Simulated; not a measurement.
# Mn2Sb2S4Br2, a composed functional: a self-consistent calculation at fixed positions

Program: an electronic-structure code (development build), plane waves with its own PAW datasets. The cell is a slab in vacuum. It was generated, and needn't be a real material.

## Input

Lengths are in Å, energies in eV and positions fractional. Keys for the starting density, mixing and convergence are left out.

```yaml
crystal:
  lattice:
    - [11.394233, 0.0, 0.0]
    - [-0.635332, 3.737925, 0.0]
    - [0.0, 0.0, 18.068648]
  atoms:
    - { symbol: Mn, position: [0.506107, 0.977794, 0.015663] }
    - { symbol: Sb, position: [0.917181, 0.184247, 0.101692] }
    - { symbol: Sb, position: [0.452728, 0.41225, 0.243405] }
    - { symbol: S, position: [0.970407, 0.690438, 0.19445] }
    - { symbol: S, position: [0.389354, 0.884773, 0.142473] }
    - { symbol: Br, position: [0.719443, 0.074204, 0.255238] }
    - { symbol: Br, position: [0.65778, 0.557508, 0.079661] }
    - { symbol: S, position: [0.133777, 0.336637, 0.074835] }
    - { symbol: S, position: [0.23801, 0.332629, 0.260237] }
    - { symbol: Mn, position: [0.169714, 0.806714, 0.166318] }
kpoints:
  mp_grid: { grid: [2, 5, 1], shift: [0.5, 0.5, 0.0] }
magnetization:
  spin_polarized: false
scf:
  occupations: { method: fermi_dirac }
  lower_state_search: "off"
hamiltonian:
  pseudopotentials: { kind: paw }
  xc: { exchange: b88, correlation: lyp }
basis:
  ecutwfc: 420
```

## Result

- Free energy: -30028.4144 eV per cell, -3002.8414 eV per atom (its zero depends on the PAW datasets)
- Energy extrapolated to zero smearing: -30028.0899 eV per cell
- Valence electrons: 98
- k-points at the start of the run: 5
- Spin: not polarised

Electrons near each atom are the smooth valence density's integral over a sphere (radii in Å: Mn 1.40, Sb 1.40, S 1.32, Br 1.40). The spheres may overlap, only waves up to 11 Å⁻¹ are summed, and the values aren't ionic charges.

| Atom | Electrons |
|---|---|
| Mn 1 | 13.80 |
| Sb 2 | 12.96 |
| Sb 3 | 12.89 |
| S 4 | 5.27 |
| S 5 | 5.21 |
| Br 6 | 5.94 |
| Br 7 | 5.98 |
| S 8 | 5.26 |
| S 9 | 5.24 |
| Mn 10 | 14.31 |

Long-wave Fourier components of the smooth valence density, as its integral over the cell times exp(-iG·r), in electrons:

| h k l | d, Å | Re | Im |
|---|---|---|---|
| 0 0 1 | 18.069 | 50.7 | -66.6 |
| 1 0 0 | 11.233 | -8.06 | -9.61 |
| 1 0 1 | 9.540 | -13.1 | -0.51 |
| 1 0 -1 | 9.540 | 8.74 | -1.67 |
| 0 0 2 | 9.034 | -13.5 | -47.1 |
| 1 0 2 | 7.040 | -8.62 | -0.45 |
| 1 0 -2 | 7.040 | 2.86 | 24.1 |
| 0 0 3 | 6.023 | -12.3 | -3.20 |
| 2 0 0 | 5.617 | 15.0 | -1.01 |
| 2 0 1 | 5.363 | 16.2 | -5.53 |
| 2 0 -1 | 5.363 | 13.6 | -0.13 |
| 1 0 3 | 5.308 | -13.4 | -2.93 |
| 1 0 -3 | 5.308 | -29.1 | 26.3 |
| 2 0 2 | 4.770 | 10.9 | -9.22 |

This state isn't known to be the ground state.
